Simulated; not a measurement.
# F6CoSn, PBE: a self-consistent calculation at fixed positions

Program: an electronic-structure code (development build), plane waves with its own PAW datasets. The cell is strained, with displaced atoms. It was generated, and needn't be a real material.

## Input

Lengths are in Å, energies in eV and positions fractional. Keys for the starting density, mixing and convergence are left out.

```yaml
crystal:
  lattice:
    - [5.07468, 0.021596, -0.003644]
    - [-2.518637, 4.382933, 0.002153]
    - [-0.015716, -2.92881, 4.556532]
  atoms:
    - { symbol: F, position: [0.411815, 0.191155, 0.198099] }
    - { symbol: F, position: [0.977563, 0.377623, 0.266708] }
    - { symbol: F, position: [0.809774, 0.739835, 0.222503] }
    - { symbol: F, position: [0.503154, 0.695236, 0.733481] }
    - { symbol: F, position: [0.933679, 0.569155, 0.759704] }
    - { symbol: F, position: [0.208669, 0.213226, 0.753418] }
    - { symbol: Co, position: [0.471843, 0.966541, 0.482714] }
    - { symbol: Sn, position: [0.998483, 0.015156, 0.020953] }
kpoints:
  mp_grid: { grid: [4, 5, 4], shift: [0.0, 0.5, 0.0] }
magnetization:
  spin_polarized: true
scf:
  occupations: { method: fermi_dirac }
hamiltonian:
  pseudopotentials: { kind: paw }
  xc: pbe
basis:
  ecutwfc: 420
```

## Result

- Free energy: -15996.8212 eV per cell, -1999.6026 eV per atom (its zero depends on the PAW datasets)
- Energy extrapolated to zero smearing: -15996.8156 eV per cell
- Valence electrons: 73
- k-points at the start of the run: 42
- Spin: collinear
- Total spin moment of the cell: about 3.0 μB

Electrons near each atom are the smooth valence density's integral over a sphere (radii in Å: F 0.96, Co 1.39, Sn 1.40). The spheres may overlap, only waves up to 11 Å⁻¹ are summed, and the values aren't ionic charges. The spin moments are the program's own, from other spheres that don't overlap.

| Atom | Electrons | Spin moment, μB |
|---|---|---|
| F 1 | 6.76 | 0.02 |
| F 2 | 6.82 | 0.02 |
| F 3 | 6.68 | 0.03 |
| F 4 | 6.63 | 0.06 |
| F 5 | 6.76 | 0.03 |
| F 6 | 6.65 | 0.05 |
| Co 7 | 15.38 | 2.66 |
| Sn 8 | 13.45 | 0.00 |

Long-wave Fourier components of the smooth valence density, as the integral over the cell of the density times exp(-iG·r), in electrons:

| h k l | d, Å | Re | Im |
|---|---|---|---|
| 0 0 1 | 4.557 | -1.61 | -2.40 |
| 1 0 0 | 4.196 | 0.41 | -2.31 |
| 0 1 -1 | 4.183 | 3.16 | 1.64 |
| 1 -1 0 | 4.171 | 2.10 | -2.35 |
| 1 0 -1 | 3.708 | 15.0 | 4.30 |
| 0 1 0 | 3.696 | 13.7 | 0.56 |
| 1 -1 1 | 3.685 | 18.1 | -0.27 |
| 1 0 1 | 2.700 | 23.4 | 0.39 |
| 0 1 -2 | 2.697 | 26.0 | 3.72 |
| 1 -1 -1 | 2.696 | 25.0 | -5.19 |
| 1 1 -1 | 2.546 | 8.17 | 1.85 |
| 2 -1 0 | 2.537 | 12.1 | -2.18 |
| 1 -2 1 | 2.527 | 2.52 | 2.20 |
| 1 0 -2 | 2.325 | -8.35 | -2.31 |

This state isn't known to be the ground state.
